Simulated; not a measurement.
# In4O6, a composed functional: a self-consistent calculation at fixed positions

Program: an electronic-structure code (development build), plane waves with its own PAW datasets. The cell is strained, with displaced atoms. It was generated, and needn't be a real material.

## Input

Lengths are in Å, energies in eV and positions fractional. Keys for the starting density, mixing and convergence are left out.

```yaml
crystal:
  lattice:
    - [2.597077, 4.772622, 0.051109]
    - [-2.781399, 4.879041, 0.065072]
    - [0.049132, -3.158094, 4.774015]
  atoms:
    - { symbol: In, position: [0.352852, 0.338591, 0.106365] }
    - { symbol: In, position: [0.163358, 0.112808, 0.402791] }
    - { symbol: In, position: [0.663876, 0.606365, 0.900776] }
    - { symbol: In, position: [0.874408, 0.841226, 0.582496] }
    - { symbol: O, position: [0.54384, 0.958811, 0.771069] }
    - { symbol: O, position: [0.216625, 0.557448, 0.760842] }
    - { symbol: O, position: [0.910407, 0.24884, 0.68982] }
    - { symbol: O, position: [0.442606, 0.044054, 0.235222] }
    - { symbol: O, position: [0.759791, 0.3963, 0.246658] }
    - { symbol: O, position: [0.055871, 0.771019, 0.204557] }
kpoints:
  mp_grid: { grid: [3, 3, 2], shift: [0, 0, 0] }
magnetization:
  spin_polarized: false
scf:
  occupations: { method: fermi_dirac, width: 0.102 }
hamiltonian:
  pseudopotentials: { kind: paw }
  xc: { preset: r2scan0, exx: 0.171 }
basis:
  ecutwfc: 500
```

## Result

The hybrid ran on the mesh above. Its free energy and density were then corrected to a 4×4×4 mesh, by adding the change that an r2SCAN run showed between the two meshes.

- Free energy: -25855.7631 eV per cell, -2585.5763 eV per atom (its zero depends on the PAW datasets)
- Valence electrons: 88
- k-points at the start of the run: 10
- Spin: not polarised

Electrons near each atom are the smooth valence density's integral over a sphere (radii in Å: In 1.40, O 0.95). The spheres may overlap, only waves up to 11 Å⁻¹ are summed, and the values aren't ionic charges.

| Atom | Electrons |
|---|---|
| In 1 | 11.87 |
| In 2 | 12.04 |
| In 3 | 11.62 |
| In 4 | 11.61 |
| O 5 | 5.74 |
| O 6 | 5.74 |
| O 7 | 5.78 |
| O 8 | 5.88 |
| O 9 | 5.74 |
| O 10 | 5.78 |

Long-wave Fourier components of the smooth valence density, as its integral over the cell times exp(-iG·r), in electrons:

| h k l | d, Å | Re | Im |
|---|---|---|---|
| 0 0 1 | 4.812 | 0.34 | -1.33 |
| 0 1 0 | 4.555 | 1.71 | -1.93 |
| 1 1 -1 | 4.541 | -1.55 | 2.83 |
| 1 0 0 | 4.410 | 1.88 | -0.14 |
| 1 1 0 | 4.055 | -9.42 | 0.07 |
| 0 1 -1 | 3.953 | -5.43 | 4.30 |
| 1 0 -1 | 3.877 | -4.85 | -1.50 |
| 0 1 1 | 2.901 | -25.4 | -2.95 |
| 1 1 -2 | 2.856 | -24.9 | 0.70 |
| 1 0 1 | 2.855 | -25.9 | 0.58 |
| 1 2 -1 | 2.807 | 14.8 | 5.29 |
| 2 1 -1 | 2.713 | 18.0 | -0.49 |
| 1 -1 0 | 2.688 | 11.1 | -7.14 |
| 1 1 1 | 2.504 | -1.87 | 1.19 |

This state isn't known to be the ground state.
